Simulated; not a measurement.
# Au2Se8CuCd, PBE: a self-consistent calculation at fixed positions

Program: an electronic-structure code (development build), plane waves with its own PAW datasets. The cell is a crystal's, with a point defect. It was generated, and needn't be a real material.

## Input

Lengths are in Å, energies in eV and positions fractional. Keys for the starting density, mixing and convergence are left out.

```yaml
crystal:
  lattice:
    - [4.281524, -0.021991, -0.004932]
    - [-0.037926, 7.562095, -0.070765]
    - [-0.4757, -0.074434, 7.942444]
  atoms:
    - { symbol: Au, position: [0.518536, 0.000733, 0.999662] }
    - { symbol: Au, position: [0.499585, 0.504636, 0.988548] }
    - { symbol: Se, position: [0.074425, 0.2419, 0.627832] }
    - { symbol: Se, position: [0.950379, 0.743682, 0.372677] }
    - { symbol: Se, position: [0.415834, 0.000416, 0.698418] }
    - { symbol: Se, position: [0.592386, 0.516123, 0.297926] }
    - { symbol: Se, position: [0.586806, 0.001819, 0.312831] }
    - { symbol: Se, position: [0.409809, 0.496562, 0.695461] }
    - { symbol: Cu, position: [0.979838, 0.249946, 0.339835] }
    - { symbol: Cd, position: [0.045576, 0.760104, 0.659935] }
    - { symbol: Se, position: [0.140879, 0.250768, 0.062775] }
    - { symbol: Se, position: [0.856212, 0.754698, 0.94854] }
kpoints:
  mp_grid: { grid: [4, 3, 3], shift: [0.0, 0.5, 0.0] }
magnetization:
  spin_polarized: false
scf:
  occupations: { method: fermi_dirac }
  lower_state_search: "off"
hamiltonian:
  pseudopotentials: { kind: paw }
  xc: pbe
basis:
  ecutwfc: 420
```

## Result

- Free energy: -84930.1220 eV per cell, -7077.5102 eV per atom (its zero depends on the PAW datasets)
- Energy extrapolated to zero smearing: -84930.0559 eV per cell
- Valence electrons: 205
- k-points at the start of the run: 19
- Spin: not polarised

Electrons near each atom are the smooth valence density's integral over a sphere (radii in Å: Au 1.40, Se 1.40, Cu 1.40, Cd 1.40). The spheres may overlap, only waves up to 11 Å⁻¹ are summed, and the values aren't ionic charges.

| Atom | Electrons |
|---|---|
| Au 1 | 18.04 |
| Au 2 | 18.07 |
| Se 3 | 15.04 |
| Se 4 | 15.17 |
| Se 5 | 15.23 |
| Se 6 | 15.06 |
| Se 7 | 14.99 |
| Se 8 | 15.20 |
| Cu 9 | 18.63 |
| Cd 10 | 19.19 |
| Se 11 | 15.04 |
| Se 12 | 15.21 |

Long-wave Fourier components of the smooth valence density, as its integral over the cell times exp(-iG·r), in electrons:

| h k l | d, Å | Re | Im |
|---|---|---|---|
| 0 0 1 | 7.941 | 2.65 | 0.88 |
| 0 1 0 | 7.561 | 1.81 | 1.79 |
| 0 1 -1 | 5.529 | 16.3 | -0.89 |
| 0 1 1 | 5.424 | -18.9 | 1.74 |
| 1 0 0 | 4.273 | -1.43 | -2.18 |
| 0 0 2 | 3.970 | -6.16 | 1.76 |
| 1 0 -1 | 3.863 | -61.2 | 7.50 |
| 0 2 0 | 3.780 | -3.72 | -2.65 |
| 1 -1 0 | 3.738 | 23.4 | 2.92 |
| 1 1 0 | 3.702 | -21.8 | -0.30 |
| 1 0 1 | 3.671 | -1.30 | 0.71 |
| 0 1 -2 | 3.543 | 13.7 | 2.60 |
| 0 1 2 | 3.488 | -11.5 | -0.21 |
| 1 -1 -1 | 3.441 | -0.32 | 1.07 |

This state isn't known to be the ground state.
